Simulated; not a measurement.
# F12Sb2Ba, a composed functional: a self-consistent calculation at fixed positions

Program: an electronic-structure code (development build), plane waves with its own PAW datasets. The cell is a known structure type with other elements put in, at an estimated volume, with no exact symmetry. It was generated, and needn't be a real material.

## Input

Lengths are in Å, energies in eV and positions fractional. Keys for the starting density, mixing and convergence are left out.

```yaml
crystal:
  lattice:
    - [4.83850592, 0.02619015, 0.03930738]
    - [-2.21811627, 4.46983008, -0.01745171]
    - [-1.47449393, -3.17678441, 7.62027331]
  atoms:
    - { symbol: F, position: [0.303023, 0.865298, 0.515812] }
    - { symbol: Sb, position: [0.896546, 0.602749, 0.396321] }
    - { symbol: Sb, position: [0.563095, 0.256691, 0.890863] }
    - { symbol: F, position: [0.180871, 0.013765, 0.769532] }
    - { symbol: F, position: [0.795686, 0.855627, 0.515008] }
    - { symbol: F, position: [0.485385, 0.499234, 0.023422] }
    - { symbol: F, position: [0.63036, 0.476161, 0.767376] }
    - { symbol: F, position: [0.667997, 0.023983, 0.768473] }
    - { symbol: F, position: [0.004981, 0.390071, 0.274168] }
    - { symbol: F, position: [0.507019, 0.370711, 0.272795] }
    - { symbol: F, position: [0.526012, 0.05645, 0.021775] }
    - { symbol: F, position: [0.948012, 0.832389, 0.273313] }
    - { symbol: F, position: [0.974424, 0.515951, 0.024819] }
    - { symbol: Ba, position: [0.000305, 0.995408, 0.999547] }
    - { symbol: F, position: [0.853674, 0.401926, 0.516112] }
kpoints:
  mp_grid: { grid: [5, 4, 3], shift: [0.0, 0.5, 0.5] }
magnetization:
  spin_polarized: false
scf:
  occupations: { method: fermi_dirac }
  lower_state_search: "off"
hamiltonian:
  pseudopotentials: { kind: paw }
  xc: { exchange: { rpw86: 0.43, b88: 0.57 }, correlation: pbe }
basis:
  ecutwfc: 420
```

## Result

- Free energy: -28748.9104 eV per cell, -1916.5940 eV per atom (its zero depends on the PAW datasets)
- Energy extrapolated to zero smearing: -28748.9104 eV per cell
- Valence electrons: 124
- k-points at the start of the run: 30
- Spin: not polarised

Electrons near each atom are the smooth valence density's integral over a sphere (radii in Å: F 0.96, Sb 1.40, Ba 1.40). The spheres may overlap, only waves up to 11 Å⁻¹ are summed, and the values aren't ionic charges.

| Atom | Electrons |
|---|---|
| F 1 | 6.95 |
| Sb 2 | 19.14 |
| Sb 3 | 18.95 |
| F 4 | 7.07 |
| F 5 | 6.96 |
| F 6 | 7.05 |
| F 7 | 6.99 |
| F 8 | 7.02 |
| F 9 | 7.09 |
| F 10 | 7.02 |
| F 11 | 7.06 |
| F 12 | 6.98 |
| F 13 | 6.95 |
| Ba 14 | 7.74 |
| F 15 | 7.09 |

Long-wave Fourier components of the smooth valence density, as the integral over the cell of the density times exp(-iG·r), in electrons:

| h k l | d, Å | Re | Im |
|---|---|---|---|
| 0 0 1 | 7.632 | 6.76 | -0.66 |
| 0 1 -1 | 4.417 | -4.90 | -39.7 |
| 1 0 -1 | 4.246 | -18.7 | 15.5 |
| 1 -1 0 | 4.162 | -6.03 | -35.0 |
| 0 1 0 | 4.139 | -6.91 | -5.12 |
| 1 0 0 | 4.101 | 2.71 | 23.4 |
| 0 0 2 | 3.816 | 10.1 | 20.6 |
| 1 -1 1 | 3.733 | 5.02 | -1.66 |
| 1 -1 -1 | 3.580 | 3.15 | 1.49 |
| 0 1 -2 | 3.569 | -6.92 | 15.4 |
| 1 0 -2 | 3.413 | 10.6 | 2.09 |
| 1 0 1 | 3.198 | -19.6 | -23.1 |
| 0 1 1 | 3.166 | 10.2 | -1.67 |
| 1 -1 2 | 2.885 | 3.50 | 0.26 |

This state isn't known to be the ground state.
